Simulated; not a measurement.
# F6CrHg, PBE with spin-orbit coupling: a self-consistent calculation at fixed positions

Program: an electronic-structure code (development build), plane waves with its own PAW datasets. The cell is strained, with displaced atoms. It was generated, and needn't be a real material.

## Input

Lengths are in Å, energies in eV and positions fractional. Keys for the starting density, mixing and convergence are left out.

```yaml
crystal:
  lattice:
    - [5.036003, -0.005075, -0.025081]
    - [-2.522397, 4.547559, -0.105514]
    - [-0.020327, -3.156413, 4.956482]
  atoms:
    - { symbol: F, position: [0.21891, 0.843429, 0.783359] }
    - { symbol: F, position: [0.938817, 0.164152, 0.778743] }
    - { symbol: F, position: [0.621685, 0.560119, 0.794241] }
    - { symbol: F, position: [0.759013, 0.144552, 0.217053] }
    - { symbol: F, position: [0.061094, 0.826492, 0.218593] }
    - { symbol: F, position: [0.381739, 0.453544, 0.206786] }
    - { symbol: Cr, position: [0.987459, 0.996657, 0.001454], spin: 3, spin_axis: [0.99999, -0.00101, -0.00498] }
    - { symbol: Hg, position: [0.504475, 0.989822, 0.489943] }
kpoints:
  mp_grid: { grid: [4, 5, 4], shift: [0.5, 0.0, 0.0] }
magnetization:
  noncollinear: true
  spin_orbit: true
scf:
  occupations: { method: fermi_dirac }
hamiltonian:
  pseudopotentials: { kind: paw_fr }
  xc: pbe
basis:
  ecutwfc: 420
```

## Result

- Free energy: -22081.5754 eV per cell, -2760.1969 eV per atom (its zero depends on the PAW datasets)
- Energy extrapolated to zero smearing: -22081.5026 eV per cell
- Valence electrons: 76
- k-points at the start of the run: 80
- Spin: spinor wavefunctions
- Total spin moment of the cell: about (1.4, -0.2, -1.4) μB

Electrons near each atom are the smooth valence density's integral over a sphere (radii in Å: F 0.96, Cr 1.40, Hg 1.40). The spheres may overlap, only waves up to 11 Å⁻¹ are summed, and the values aren't ionic charges. The spin moments are the program's own, under a smooth weight round each atom that overlaps its neighbours', so an atom can show some of a neighbour's spin and they needn't add up to the total.

| Atom | Electrons | Spin moment (x, y, z), μB |
|---|---|---|
| F 1 | 6.66 | 0.07, -0.01, -0.07 |
| F 2 | 6.66 | 0.06, -0.01, -0.07 |
| F 3 | 6.69 | 0.11, -0.02, -0.11 |
| F 4 | 6.68 | 0.09, -0.01, -0.09 |
| F 5 | 6.65 | 0.06, -0.01, -0.06 |
| F 6 | 6.68 | 0.07, -0.01, -0.07 |
| Cr 7 | 14.36 | 1.29, -0.22, -1.30 |
| Hg 8 | 18.35 | -0.01, 0.00, 0.01 |

Long-wave Fourier components of the smooth valence density, as its integral over the cell times exp(-iG·r), in electrons:

| h k l | d, Å | Re | Im |
|---|---|---|---|
| 0 0 1 | 4.873 | 3.76 | -1.12 |
| 0 1 -1 | 4.401 | -2.03 | 0.51 |
| 1 -1 0 | 4.201 | -0.64 | 2.04 |
| 1 0 0 | 4.174 | -0.46 | 1.46 |
| 1 0 -1 | 3.827 | 25.5 | -1.34 |
| 1 -1 1 | 3.803 | 27.2 | 0.71 |
| 0 1 0 | 3.770 | 26.2 | 2.09 |
| 0 1 -2 | 2.922 | 21.0 | -0.99 |
| 1 -1 -1 | 2.791 | 20.6 | -1.94 |
| 1 0 1 | 2.766 | 19.6 | 1.83 |
| 1 -2 1 | 2.597 | 4.48 | -0.63 |
| 1 1 -1 | 2.592 | 4.43 | 0.58 |
| 2 -1 0 | 2.518 | 4.85 | -0.94 |
| 1 0 -2 | 2.474 | -4.90 | 2.09 |

This state isn't known to be the ground state.
